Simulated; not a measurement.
# Nb2Rh6CdNi3N, LDA: a self-consistent calculation at fixed positions

Program: an electronic-structure code (development build), plane waves with its own PAW datasets. The cell is a stack of two films. It was generated, and needn't be a real material.

## Input

Lengths are in Å, energies in eV and positions fractional. Keys for the starting density, mixing and convergence are left out.

```yaml
crystal:
  lattice:
    - [3.808835, -0.042815, -0.03029]
    - [0.042815, -3.816926, -0.02073]
    - [-0.094263, 0.064512, 11.809123]
  atoms:
    - { symbol: Nb, position: [0.48916, 0.663403, 0.076044] }
    - { symbol: Nb, position: [0.479387, 0.705457, 0.420526] }
    - { symbol: Rh, position: [0.455924, 0.198306, 0.247447] }
    - { symbol: Rh, position: [0.480184, 0.189242, 0.570168] }
    - { symbol: Rh, position: [0.947763, 0.182452, 0.074983] }
    - { symbol: Rh, position: [0.97071, 0.186609, 0.406158] }
    - { symbol: Rh, position: [0.981863, 0.701626, 0.246255] }
    - { symbol: Rh, position: [0.951612, 0.69995, 0.563479] }
    - { symbol: Cd, position: [0.859151, 0.809785, 0.919605] }
    - { symbol: Ni, position: [0.881216, 0.343856, 0.757177] }
    - { symbol: Ni, position: [0.383743, 0.3309, 0.906277] }
    - { symbol: Ni, position: [0.375927, 0.841187, 0.764222] }
    - { symbol: "N", position: [0.387768, 0.338595, 0.75887] }
kpoints:
  mp_grid: { grid: [5, 5, 2], shift: [0.0, 0.5, 0.5] }
magnetization:
  spin_polarized: false
scf:
  occupations: { method: fermi_dirac }
  lower_state_search: "off"
hamiltonian:
  pseudopotentials: { kind: paw }
  xc: lda
basis:
  ecutwfc: 420
```

## Result

- Free energy: -72370.0119 eV per cell, -5566.9240 eV per atom (its zero depends on the PAW datasets)
- Energy extrapolated to zero smearing: -72369.8557 eV per cell
- Valence electrons: 207
- k-points at the start of the run: 25
- Spin: not polarised

Electrons near each atom are the smooth valence density's integral over a sphere (radii in Å: Nb 1.40, Rh 1.40, Cd 1.40, Ni 1.38, N 1.02). The spheres may overlap, only waves up to 11 Å⁻¹ are summed, and the values aren't ionic charges.

| Atom | Electrons |
|---|---|
| Nb 1 | 11.65 |
| Nb 2 | 11.72 |
| Rh 3 | 16.51 |
| Rh 4 | 16.47 |
| Rh 5 | 16.66 |
| Rh 6 | 16.62 |
| Rh 7 | 16.51 |
| Rh 8 | 16.50 |
| Cd 9 | 19.43 |
| Ni 10 | 18.19 |
| Ni 11 | 18.52 |
| Ni 12 | 18.19 |
| N 13 | 5.11 |

Long-wave Fourier components of the smooth valence density, as its integral over the cell times exp(-iG·r), in electrons:

| h k l | d, Å | Re | Im |
|---|---|---|---|
| 0 0 1 | 11.807 | 6.00 | 11.5 |
| 0 0 2 | 5.904 | -4.84 | 13.9 |
| 0 0 3 | 3.936 | -13.1 | 4.58 |
| 0 1 0 | 3.816 | 0.55 | -9.25 |
| 1 0 0 | 3.808 | 3.48 | 4.05 |
| 0 1 -1 | 3.643 | -2.19 | 5.45 |
| 1 0 -1 | 3.641 | -2.98 | 10.8 |
| 0 1 1 | 3.620 | -3.40 | -4.96 |
| 1 0 1 | 3.607 | 1.23 | -7.86 |
| 1 0 -2 | 3.223 | 2.01 | 11.1 |
| 0 1 -2 | 3.220 | 3.59 | 3.80 |
| 0 1 2 | 3.189 | 3.15 | 2.66 |
| 1 0 2 | 3.177 | 8.66 | 8.89 |
| 0 0 4 | 2.952 | 17.0 | -8.37 |

This state isn't known to be the ground state.
